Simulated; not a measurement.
# Ho2B4C4, PBE: a self-consistent calculation at fixed positions

Program: an electronic-structure code (development build), plane waves with its own PAW datasets. The cell is a known structure type with other elements put in, then strained and with its atoms displaced. It was generated, and needn't be a real material.

## Input

Lengths are in Å, energies in eV and positions fractional. Keys for the starting density, mixing and convergence are left out.

```yaml
crystal:
  lattice:
    - [5.109136, 0.00054, 0.004012]
    - [0.00054, 5.185417, -0.000815]
    - [0.002656, -0.000539, 3.453863]
  atoms:
    - { symbol: Ho, position: [0.985137, 0.007738, 0.025049] }
    - { symbol: Ho, position: [0.514241, 0.485938, 0.015218] }
    - { symbol: B, position: [0.353003, 0.865492, 0.497262] }
    - { symbol: B, position: [0.119716, 0.35432, 0.526479] }
    - { symbol: B, position: [0.633531, 0.151261, 0.49501] }
    - { symbol: B, position: [0.860205, 0.636462, 0.502972] }
    - { symbol: C, position: [0.184735, 0.65076, 0.463698] }
    - { symbol: C, position: [0.335147, 0.156692, 0.477725] }
    - { symbol: C, position: [0.825929, 0.323192, 0.489017] }
    - { symbol: C, position: [0.655132, 0.872703, 0.497139] }
kpoints:
  mp_grid: { grid: [4, 4, 5], shift: [0.0, 0.0, 0.0] }
magnetization:
  spin_polarized: false
scf:
  occupations: { method: fermi_dirac }
  lower_state_search: "off"
hamiltonian:
  pseudopotentials: { kind: paw }
  xc: pbe
basis:
  ecutwfc: 420
```

## Result

- Free energy: -24262.9540 eV per cell, -2426.2954 eV per atom (its zero depends on the PAW datasets)
- Energy extrapolated to zero smearing: -24262.3592 eV per cell
- Valence electrons: 70
- k-points at the start of the run: 42
- Spin: not polarised

Electrons near each atom are the smooth valence density's integral over a sphere (radii in Å: Ho 1.40, B 1.15, C 1.06). The spheres may overlap, only waves up to 11 Å⁻¹ are summed, and the values aren't ionic charges.

| Atom | Electrons |
|---|---|
| Ho 1 | 19.27 |
| Ho 2 | 19.25 |
| B 3 | 4.32 |
| B 4 | 4.07 |
| B 5 | 4.78 |
| B 6 | 3.62 |
| C 7 | 4.43 |
| C 8 | 4.52 |
| C 9 | 4.70 |
| C 10 | 4.47 |

Long-wave Fourier components of the smooth valence density, as its integral over the cell times exp(-iG·r), in electrons:

| h k l | d, Å | Re | Im |
|---|---|---|---|
| 0 1 0 | 5.185 | 0.80 | -3.35 |
| 1 0 0 | 5.109 | -0.53 | 3.10 |
| 1 1 0 | 3.640 | 25.3 | 0.87 |
| 1 -1 0 | 3.639 | 23.3 | 0.04 |
| 0 0 1 | 3.454 | 11.8 | -4.85 |
| 0 1 -1 | 2.875 | -0.63 | -0.28 |
| 0 1 1 | 2.874 | -0.71 | -1.93 |
| 1 0 1 | 2.863 | 0.23 | 1.70 |
| 1 0 -1 | 2.859 | 0.51 | 3.09 |
| 0 2 0 | 2.593 | 20.2 | 0.82 |
| 2 0 0 | 2.555 | 18.6 | 0.07 |
| 1 -1 1 | 2.507 | 27.4 | -3.30 |
| 1 1 1 | 2.506 | 27.1 | -2.78 |
| 1 1 -1 | 2.504 | 26.2 | 3.55 |

This state isn't known to be the ground state.
